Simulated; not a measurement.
# Se6CdSn, PBEsol: a self-consistent calculation at fixed positions

Program: an electronic-structure code (development build), plane waves with its own PAW datasets. The cell is a known structure type with other elements put in, at an estimated volume. It was generated, and needn't be a real material.

## Input

Lengths are in Å, energies in eV and positions fractional. Keys for the starting density, mixing and convergence are left out.

```yaml
crystal:
  lattice:
    - [6.484621, 0.0, 0.0]
    - [-3.242311, 5.615851, 0.0]
    - [0.0, -3.743897, 5.824482]
  atoms:
    - { symbol: Se, position: [0.421, 0.23, 0.249] }
    - { symbol: Se, position: [0.019, 0.44, 0.249] }
    - { symbol: Se, position: [0.809, 0.828, 0.249] }
    - { symbol: Se, position: [0.579, 0.77, 0.751] }
    - { symbol: Se, position: [0.981, 0.56, 0.751] }
    - { symbol: Se, position: [0.191, 0.172, 0.751] }
    - { symbol: Cd, position: [0.5, 0.0, 0.5] }
    - { symbol: Sn, position: [0.0, 0.0, 0.0] }
kpoints:
  mp_grid: { grid: [4, 4, 3], shift: [0.0, 0.5, 0.5] }
magnetization:
  spin_polarized: false
scf:
  occupations: { method: fermi_dirac, width: 0.0437 }
  lower_state_search: "off"
hamiltonian:
  pseudopotentials: { kind: paw }
  xc: pbesol
basis:
  ecutwfc: 420
```

## Result

- Free energy: -46675.7057 eV per cell, -5834.4632 eV per atom (its zero depends on the PAW datasets)
- Energy extrapolated to zero smearing: -46675.6755 eV per cell
- Valence electrons: 130
- k-points at the start of the run: 24
- Spin: not polarised

Electrons near each atom are the smooth valence density's integral over a sphere (radii in Å: Se 1.40, Cd 1.40, Sn 1.40). The spheres may overlap, only waves up to 11 Å⁻¹ are summed, and the values aren't ionic charges.

| Atom | Electrons |
|---|---|
| Se 1 | 14.79 |
| Se 2 | 14.79 |
| Se 3 | 14.79 |
| Se 4 | 14.79 |
| Se 5 | 14.79 |
| Se 6 | 14.79 |
| Cd 7 | 18.50 |
| Sn 8 | 12.72 |

Long-wave Fourier components of the smooth valence density, as its integral over the cell times exp(-iG·r), in electrons:

| h k l | d, Å | Re | Im |
|---|---|---|---|
| 0 0 1 | 5.824 | -5.39 | 0.00 |
| 1 0 0 | 5.346 | 7.31 | 0.00 |
| 1 -1 0 | 5.346 | 7.32 | 0.00 |
| 0 1 -1 | 5.346 | 7.32 | 0.00 |
| 0 1 0 | 4.724 | 18.5 | 0.00 |
| 1 -1 1 | 4.724 | 18.5 | 0.00 |
| 1 0 -1 | 4.724 | 18.5 | 0.00 |
| 1 0 1 | 3.448 | 31.5 | 0.00 |
| 1 -1 -1 | 3.448 | 31.5 | 0.00 |
| 0 1 -2 | 3.448 | 31.6 | 0.00 |
| 1 1 -1 | 3.242 | -7.46 | 0.00 |
| 2 -1 0 | 3.242 | -7.45 | 0.00 |
| 1 -2 1 | 3.242 | -7.44 | 0.00 |
| 0 1 1 | 2.967 | -15.7 | 0.00 |

This state isn't known to be the ground state.
